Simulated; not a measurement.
# O8Sb2Ti2, r2SCAN: a self-consistent calculation at fixed positions

Program: an electronic-structure code (development build), plane waves with its own PAW datasets. The cell is a known structure type with other elements put in, then strained and with its atoms displaced. It was generated, and needn't be a real material.

## Input

Lengths are in Å, energies in eV and positions fractional. Keys for the starting density, mixing and convergence are left out.

```yaml
crystal:
  lattice:
    - [2.703998, 3.979154, -0.008262]
    - [2.776958, -4.02802, 0.049967]
    - [-0.049961, 0.046719, -6.697498]
  atoms:
    - { symbol: O, position: [0.704759, 0.777305, 0.747742] }
    - { symbol: O, position: [0.297725, 0.224257, 0.250616] }
    - { symbol: O, position: [0.777816, 0.709388, 0.249088] }
    - { symbol: O, position: [0.219479, 0.301324, 0.75114] }
    - { symbol: Sb, position: [0.359637, 0.656478, 0.753335] }
    - { symbol: Sb, position: [0.655884, 0.352004, 0.255866] }
    - { symbol: Ti, position: [0.003644, 0.00363, 0.999932] }
    - { symbol: Ti, position: [0.997159, 0.995977, 0.501818] }
    - { symbol: O, position: [0.248618, 0.758732, 0.948996] }
    - { symbol: O, position: [0.748941, 0.238189, 0.448379] }
    - { symbol: O, position: [0.754011, 0.245963, 0.051267] }
    - { symbol: O, position: [0.253852, 0.75875, 0.544692] }
kpoints:
  mp_grid: { grid: [4, 4, 3], shift: [0.5, 0.0, 0.0] }
magnetization:
  spin_polarized: false
scf:
  occupations: { method: cold, width: 0.181 }
  lower_state_search: "off"
hamiltonian:
  pseudopotentials: { kind: paw }
  xc: r2scan
basis:
  ecutwfc: 500
```

## Result

- Free energy: -22539.4391 eV per cell, -1878.2866 eV per atom (its zero depends on the PAW datasets)
- Energy extrapolated to zero smearing: -22539.4420 eV per cell
- Valence electrons: 102
- k-points at the start of the run: 24
- Spin: not polarised

Electrons near each atom are the smooth valence density's integral over a sphere (radii in Å: O 0.95, Sb 1.40, Ti 1.40). The spheres may overlap, only waves up to 11 Å⁻¹ are summed, and the values aren't ionic charges.

| Atom | Electrons |
|---|---|
| O 1 | 6.19 |
| O 2 | 6.09 |
| O 3 | 6.05 |
| O 4 | 6.06 |
| Sb 5 | 17.98 |
| Sb 6 | 17.92 |
| Ti 7 | 10.98 |
| Ti 8 | 10.97 |
| O 9 | 6.18 |
| O 10 | 6.20 |
| O 11 | 6.13 |
| O 12 | 6.04 |

Long-wave Fourier components of the smooth valence density, as its integral over the cell times exp(-iG·r), in electrons:

| h k l | d, Å | Re | Im |
|---|---|---|---|
| 0 0 1 | 6.696 | -0.30 | -0.13 |
| 0 1 0 | 4.560 | 5.21 | 0.45 |
| 1 0 0 | 4.485 | 3.76 | 0.62 |
| 1 -1 0 | 4.003 | 8.24 | 0.57 |
| 0 1 -1 | 3.805 | 23.1 | -0.31 |
| 0 1 1 | 3.734 | -23.2 | 0.19 |
| 1 0 -1 | 3.734 | -22.2 | -0.25 |
| 1 0 1 | 3.719 | 23.1 | -1.36 |
| 1 -1 1 | 3.457 | -26.6 | 0.86 |
| 1 -1 -1 | 3.415 | 26.6 | -0.20 |
| 0 0 2 | 3.348 | -7.03 | 1.17 |
| 1 1 0 | 2.740 | 29.5 | -1.11 |
| 0 1 -2 | 2.725 | 24.2 | 0.44 |
| 1 0 -2 | 2.688 | 23.4 | -0.07 |

This state isn't known to be the ground state.
